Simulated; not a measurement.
# Cs2PtAuCl6, a composed functional: a self-consistent calculation at fixed positions

Program: an electronic-structure code (development build), plane waves with its own PAW datasets. The cell is a known structure type with other elements put in, at an estimated volume. It was generated, and needn't be a real material.

## Input

Lengths are in Å, energies in eV and positions fractional. Keys for the starting density, mixing and convergence are left out.

```yaml
crystal:
  lattice:
    - [0.0, 5.184778, 5.184778]
    - [5.184778, 0.0, 5.184778]
    - [5.184778, 5.184778, 0.0]
  atoms:
    - { symbol: Cs, position: [0.25, 0.25, 0.25] }
    - { symbol: Cs, position: [0.75, 0.75, 0.75] }
    - { symbol: Pt, position: [0.5, 0.5, 0.5] }
    - { symbol: Au, position: [0.0, 0.0, 0.0] }
    - { symbol: Cl, position: [0.76, 0.24, 0.24] }
    - { symbol: Cl, position: [0.24, 0.76, 0.24] }
    - { symbol: Cl, position: [0.24, 0.76, 0.76] }
    - { symbol: Cl, position: [0.76, 0.24, 0.76] }
    - { symbol: Cl, position: [0.24, 0.24, 0.76] }
    - { symbol: Cl, position: [0.76, 0.76, 0.24] }
kpoints:
  mp_grid: { grid: [3, 3, 3], shift: [0.0, 0.0, 0.0] }
magnetization:
  spin_polarized: false
scf:
  occupations: { method: fermi_dirac, width: 0.0555 }
  lower_state_search: "off"
hamiltonian:
  pseudopotentials: { kind: paw }
  xc: { exchange: r2scan, correlation: pbe }
basis:
  ecutwfc: 500
```

## Result

- Free energy: -43580.5820 eV per cell, -4358.0582 eV per atom (its zero depends on the PAW datasets)
- Energy extrapolated to zero smearing: -43580.5656 eV per cell
- Valence electrons: 97
- k-points at the start of the run: 4
- Spin: not polarised

Electrons near each atom are the smooth valence density's integral over a sphere (radii in Å: Cs 1.40, Pt 1.40, Au 1.40, Cl 1.28). The spheres may overlap, only waves up to 11 Å⁻¹ are summed, and the values aren't ionic charges.

| Atom | Electrons |
|---|---|
| Cs 1 | 6.69 |
| Cs 2 | 6.69 |
| Pt 3 | 16.50 |
| Au 4 | 17.79 |
| Cl 5 | 6.23 |
| Cl 6 | 6.23 |
| Cl 7 | 6.23 |
| Cl 8 | 6.23 |
| Cl 9 | 6.23 |
| Cl 10 | 6.23 |

Long-wave Fourier components of the smooth valence density, as its integral over the cell times exp(-iG·r), in electrons:

| h k l | d, Å | Re | Im |
|---|---|---|---|
| 0 0 1 | 5.987 | 3.16 | 0.00 |
| 0 1 0 | 5.987 | 3.16 | 0.00 |
| 1 0 0 | 5.987 | 3.16 | 0.00 |
| 1 1 1 | 5.987 | 3.16 | 0.00 |
| 0 1 1 | 5.185 | 30.1 | 0.00 |
| 1 0 1 | 5.185 | 30.1 | 0.00 |
| 1 1 0 | 5.185 | 30.1 | 0.00 |
| 0 1 -1 | 3.666 | 25.6 | 0.00 |
| 1 0 -1 | 3.666 | 25.6 | 0.00 |
| 1 1 2 | 3.666 | 25.6 | 0.00 |
| 1 2 1 | 3.666 | 25.6 | 0.00 |
| 1 -1 0 | 3.666 | 25.6 | 0.00 |
| 2 1 1 | 3.666 | 25.6 | 0.00 |
| 0 1 2 | 3.127 | 0.38 | 0.00 |

This state isn't known to be the ground state.
